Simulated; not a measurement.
# O7Mg2P2, a composed functional: a self-consistent calculation at fixed positions

Program: an electronic-structure code (development build), plane waves with its own PAW datasets. The cell is strained, with displaced atoms. It was generated, and needn't be a real material.

## Input

Lengths are in Å, energies in eV and positions fractional. Keys for the starting density, mixing and convergence are left out.

```yaml
crystal:
  lattice:
    - [3.289785, 4.208554, 0.012839]
    - [3.27589, -4.197662, -0.003813]
    - [1.10389, -0.006957, -4.44347]
  atoms:
    - { symbol: O, position: [0.979812, 0.000927, 0.975347] }
    - { symbol: O, position: [0.391771, 0.047689, 0.268303] }
    - { symbol: O, position: [0.908326, 0.594441, 0.704829] }
    - { symbol: O, position: [0.628401, 0.937151, 0.663525] }
    - { symbol: O, position: [0.087294, 0.367502, 0.331024] }
    - { symbol: Mg, position: [0.336991, 0.70752, 0.484154] }
    - { symbol: Mg, position: [0.690101, 0.272849, 0.525082] }
    - { symbol: P, position: [0.216167, 0.219157, 0.140853] }
    - { symbol: P, position: [0.774117, 0.732964, 0.898661] }
    - { symbol: O, position: [0.413776, 0.385151, 0.780547] }
    - { symbol: O, position: [0.631727, 0.61895, 0.163817] }
kpoints:
  mp_grid: { grid: [4, 4, 4], shift: [0.0, 0.5, 0.0] }
magnetization:
  spin_polarized: false
scf:
  occupations: { method: fermi_dirac }
  lower_state_search: "off"
hamiltonian:
  pseudopotentials: { kind: paw }
  xc: { exchange: { rpbe: 0.77, rpw86: 0.23 }, correlation: pbesol }
basis:
  ecutwfc: 420
```

## Result

- Free energy: -9392.3427 eV per cell, -853.8493 eV per atom (its zero depends on the PAW datasets)
- Energy extrapolated to zero smearing: -9392.3427 eV per cell
- Valence electrons: 72
- k-points at the start of the run: 32
- Spin: not polarised

Electrons near each atom are the smooth valence density's integral over a sphere (radii in Å: O 0.95, Mg 1.40, P 1.39). The spheres may overlap, only waves up to 11 Å⁻¹ are summed, and the values aren't ionic charges.

| Atom | Electrons |
|---|---|
| O 1 | 5.82 |
| O 2 | 5.91 |
| O 3 | 6.01 |
| O 4 | 5.84 |
| O 5 | 5.98 |
| Mg 6 | 9.52 |
| Mg 7 | 9.93 |
| P 8 | 7.86 |
| P 9 | 9.96 |
| O 10 | 5.75 |
| O 11 | 6.22 |

Long-wave Fourier components of the smooth valence density, as its integral over the cell times exp(-iG·r), in electrons:

| h k l | d, Å | Re | Im |
|---|---|---|---|
| 1 0 0 | 5.089 | -8.25 | 3.32 |
| 0 1 0 | 5.069 | -3.61 | -0.57 |
| 0 0 1 | 4.445 | -10.6 | 1.45 |
| 1 -1 0 | 4.203 | 0.45 | 1.45 |
| 0 1 1 | 3.717 | 1.45 | -0.24 |
| 1 0 1 | 3.714 | -1.64 | 1.32 |
| 1 1 0 | 3.187 | -1.23 | -1.68 |
| 1 0 -1 | 3.072 | 16.6 | 0.38 |
| 0 1 -1 | 3.062 | 7.63 | 3.40 |
| 1 -1 -1 | 3.060 | 20.6 | -5.06 |
| 1 -1 1 | 3.048 | 25.1 | -4.06 |
| 1 1 1 | 2.946 | -18.2 | 1.51 |
| 2 -1 0 | 2.569 | 9.92 | 0.19 |
| 1 -2 0 | 2.561 | 3.58 | 0.02 |

This state isn't known to be the ground state.
